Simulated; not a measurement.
# ReBr6Rb2, PBE: a self-consistent calculation at fixed positions

Program: an electronic-structure code (development build), plane waves with its own PAW datasets. The cell is a known structure type with other elements put in, then strained and with its atoms displaced. It was generated, and needn't be a real material.

## Input

Lengths are in Å, energies in eV and positions fractional. Keys for the starting density, mixing and convergence are left out.

```yaml
crystal:
  lattice:
    - [0.002246, 5.382651, 5.392461]
    - [5.383306, 0.000641, 5.394066]
    - [5.394229, 5.395179, -0.010282]
  atoms:
    - { symbol: Re, position: [0.94388, 0.984003, 0.067375] }
    - { symbol: Br, position: [0.697283, 0.348957, 0.181893] }
    - { symbol: Br, position: [0.244146, 0.783636, 0.24989] }
    - { symbol: Br, position: [0.267945, 0.830618, 0.730476] }
    - { symbol: Br, position: [0.736844, 0.24526, 0.803792] }
    - { symbol: Br, position: [0.236693, 0.262074, 0.719149] }
    - { symbol: Br, position: [0.736232, 0.748996, 0.233209] }
    - { symbol: Rb, position: [0.236225, 0.253694, 0.257216] }
    - { symbol: Rb, position: [0.739757, 0.756083, 0.74359] }
kpoints:
  mp_grid: { grid: [3, 3, 3], shift: [0.5, 0.5, 0.5] }
magnetization:
  spin_polarized: false
scf:
  occupations: { method: fermi_dirac, width: 0.0565 }
  lower_state_search: "off"
hamiltonian:
  pseudopotentials: { kind: paw }
  xc: pbe
basis:
  ecutwfc: 420
```

## Result

- Free energy: -34107.7997 eV per cell, -3789.7555 eV per atom (its zero depends on the PAW datasets)
- Energy extrapolated to zero smearing: -34107.7212 eV per cell
- Valence electrons: 75
- k-points at the start of the run: 14
- Spin: not polarised

Electrons near each atom are the smooth valence density's integral over a sphere (radii in Å: Re 1.40, Br 1.40, Rb 1.40). The spheres may overlap, only waves up to 11 Å⁻¹ are summed, and the values aren't ionic charges.

| Atom | Electrons |
|---|---|
| Re 1 | 13.19 |
| Br 2 | 6.01 |
| Br 3 | 6.02 |
| Br 4 | 6.01 |
| Br 5 | 6.08 |
| Br 6 | 6.00 |
| Br 7 | 6.10 |
| Rb 8 | 7.43 |
| Rb 9 | 7.44 |

Long-wave Fourier components of the smooth valence density, as its integral over the cell times exp(-iG·r), in electrons:

| h k l | d, Å | Re | Im |
|---|---|---|---|
| 0 0 1 | 6.239 | 14.0 | -4.86 |
| 1 1 1 | 6.223 | 16.9 | -0.44 |
| 0 1 0 | 6.222 | 13.1 | 1.32 |
| 1 0 0 | 6.219 | 9.29 | 3.91 |
| 1 1 0 | 5.398 | 6.84 | -0.76 |
| 1 0 1 | 5.389 | 7.74 | 5.56 |
| 0 1 1 | 5.388 | 8.72 | -1.87 |
| 0 1 -1 | 3.818 | 8.90 | -0.20 |
| 1 0 -1 | 3.817 | 9.29 | 11.6 |
| 1 1 2 | 3.815 | 12.8 | 1.54 |
| 1 2 1 | 3.810 | 14.4 | 3.21 |
| 2 1 1 | 3.810 | 10.9 | 3.39 |
| 1 -1 0 | 3.805 | 14.1 | -1.51 |
| 1 1 -1 | 3.258 | 8.67 | 7.14 |

This state isn't known to be the ground state.
